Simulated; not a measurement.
# Tl2MnGeS4, r2SCAN: a self-consistent calculation at fixed positions

Program: an electronic-structure code (development build), plane waves with its own PAW datasets. The cell is a known structure type with other elements put in, at an estimated volume. It was generated, and needn't be a real material.

## Input

Lengths are in Å, energies in eV and positions fractional. Keys for the starting density, mixing and convergence are left out.

```yaml
crystal:
  lattice:
    - [-3.860712, 3.860712, 3.200636]
    - [3.860712, -3.860712, 3.200636]
    - [3.860712, 3.860712, -3.200636]
  atoms:
    - { symbol: Tl, position: [0.5, 0.0, 0.5] }
    - { symbol: Tl, position: [0.0, 0.5, 0.5] }
    - { symbol: Mn, position: [0.5, 0.5, 0.0] }
    - { symbol: Ge, position: [0.0, 0.0, 0.0] }
    - { symbol: S, position: [0.40448, 0.40448, 0.34576] }
    - { symbol: S, position: [0.59552, 0.94128, 0.0] }
    - { symbol: S, position: [0.05872, 0.05872, 0.65424] }
    - { symbol: S, position: [0.94128, 0.59552, 0.0] }
kpoints:
  mp_grid: { grid: [4, 4, 4], shift: [0.0, 0.0, 0.0] }
magnetization:
  spin_polarized: false
scf:
  occupations: { method: fermi_dirac }
  lower_state_search: "off"
hamiltonian:
  pseudopotentials: { kind: paw }
  xc: r2scan
basis:
  ecutwfc: 500
```

## Result

- Free energy: -34747.7276 eV per cell, -4343.4660 eV per atom (its zero depends on the PAW datasets)
- Energy extrapolated to zero smearing: -34747.6291 eV per cell
- Valence electrons: 79
- k-points at the start of the run: 13
- Spin: not polarised

Electrons near each atom are the smooth valence density's integral over a sphere (radii in Å: Tl 1.40, Mn 1.40, Ge 1.40, S 1.32). The spheres may overlap, only waves up to 11 Å⁻¹ are summed, and the values aren't ionic charges.

| Atom | Electrons |
|---|---|
| Tl 1 | 11.18 |
| Tl 2 | 11.18 |
| Mn 3 | 14.00 |
| Ge 4 | 12.84 |
| S 5 | 5.22 |
| S 6 | 5.22 |
| S 7 | 5.22 |
| S 8 | 5.22 |

Long-wave Fourier components of the smooth valence density, as its integral over the cell times exp(-iG·r), in electrons:

| h k l | d, Å | Re | Im |
|---|---|---|---|
| 0 0 1 | 5.460 | 8.44 | 0.00 |
| 1 -1 0 | 5.460 | 8.44 | 0.00 |
| 0 1 0 | 4.928 | -0.08 | 0.00 |
| 0 1 -1 | 4.928 | -0.08 | 0.00 |
| 1 0 0 | 4.928 | -0.08 | 0.00 |
| 1 0 -1 | 4.928 | -0.08 | 0.00 |
| 1 -1 1 | 3.861 | 31.5 | 0.00 |
| 1 -1 -1 | 3.861 | 31.5 | 0.00 |
| 1 1 -1 | 3.201 | 24.0 | 0.00 |
| 0 1 1 | 3.039 | -1.13 | 7.83 |
| 0 1 -2 | 3.039 | -1.13 | 7.83 |
| 1 0 1 | 3.039 | -1.13 | 7.83 |
| 1 0 -2 | 3.039 | -1.13 | 7.83 |
| 1 -2 0 | 3.039 | -1.13 | 7.83 |

This state isn't known to be the ground state.
